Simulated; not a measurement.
# ZnPbF3, PBEsol: a self-consistent calculation at fixed positions

Program: an electronic-structure code (development build), plane waves with its own PAW datasets. The cell is a known structure type with other elements put in, then strained and with its atoms displaced. It was generated, and needn't be a real material.

## Input

Lengths are in Å, energies in eV and positions fractional. Keys for the starting density, mixing and convergence are left out.

```yaml
crystal:
  lattice:
    - [4.051162, 0.034805, -0.075147]
    - [0.034805, 4.165001, 0.069833]
    - [-0.075147, 0.069833, 4.149619]
  atoms:
    - { symbol: Zn, position: [0.509994, 0.422951, 0.502985] }
    - { symbol: Pb, position: [0.998303, 0.967444, 0.021173] }
    - { symbol: F, position: [0.459106, 0.461039, 0.99769] }
    - { symbol: F, position: [0.992432, 0.516976, 0.525287] }
    - { symbol: F, position: [0.503889, 0.004034, 0.481748] }
kpoints:
  mp_grid: { grid: [5, 4, 4], shift: [0.0, 0.0, 0.5] }
magnetization:
  spin_polarized: false
scf:
  occupations: { method: fermi_dirac }
  lower_state_search: "off"
hamiltonian:
  pseudopotentials: { kind: paw }
  xc: pbesol
basis:
  ecutwfc: 420
```

## Result

- Free energy: -17437.3687 eV per cell, -3487.4737 eV per atom (its zero depends on the PAW datasets)
- Energy extrapolated to zero smearing: -17437.3407 eV per cell
- Valence electrons: 47
- k-points at the start of the run: 40
- Spin: not polarised

Electrons near each atom are the smooth valence density's integral over a sphere (radii in Å: Zn 1.40, Pb 1.40, F 0.96). The spheres may overlap, only waves up to 11 Å⁻¹ are summed, and the values aren't ionic charges.

| Atom | Electrons |
|---|---|
| Zn 1 | 11.91 |
| Pb 2 | 11.77 |
| F 3 | 6.67 |
| F 4 | 6.68 |
| F 5 | 6.74 |

Long-wave Fourier components of the smooth valence density, as its integral over the cell times exp(-iG·r), in electrons:

| h k l | d, Å | Re | Im |
|---|---|---|---|
| 0 1 0 | 4.163 | -5.00 | -3.53 |
| 0 0 1 | 4.146 | -6.11 | -0.73 |
| 1 0 0 | 4.049 | -5.96 | -0.41 |
| 0 1 1 | 2.989 | 9.41 | 0.98 |
| 1 0 -1 | 2.952 | 10.3 | -2.48 |
| 1 1 0 | 2.929 | 8.59 | 8.12 |
| 0 1 -1 | 2.889 | 8.77 | 6.13 |
| 1 -1 0 | 2.877 | 8.70 | -6.40 |
| 1 0 1 | 2.844 | 9.98 | -1.87 |
| 1 -1 -1 | 2.421 | 13.4 | 4.32 |
| 1 1 -1 | 2.395 | 12.2 | 0.70 |
| 1 1 1 | 2.389 | 12.3 | -0.81 |
| 1 -1 1 | 2.310 | 12.7 | 2.77 |
| 0 2 0 | 2.081 | 19.9 | 8.22 |

This state isn't known to be the ground state.
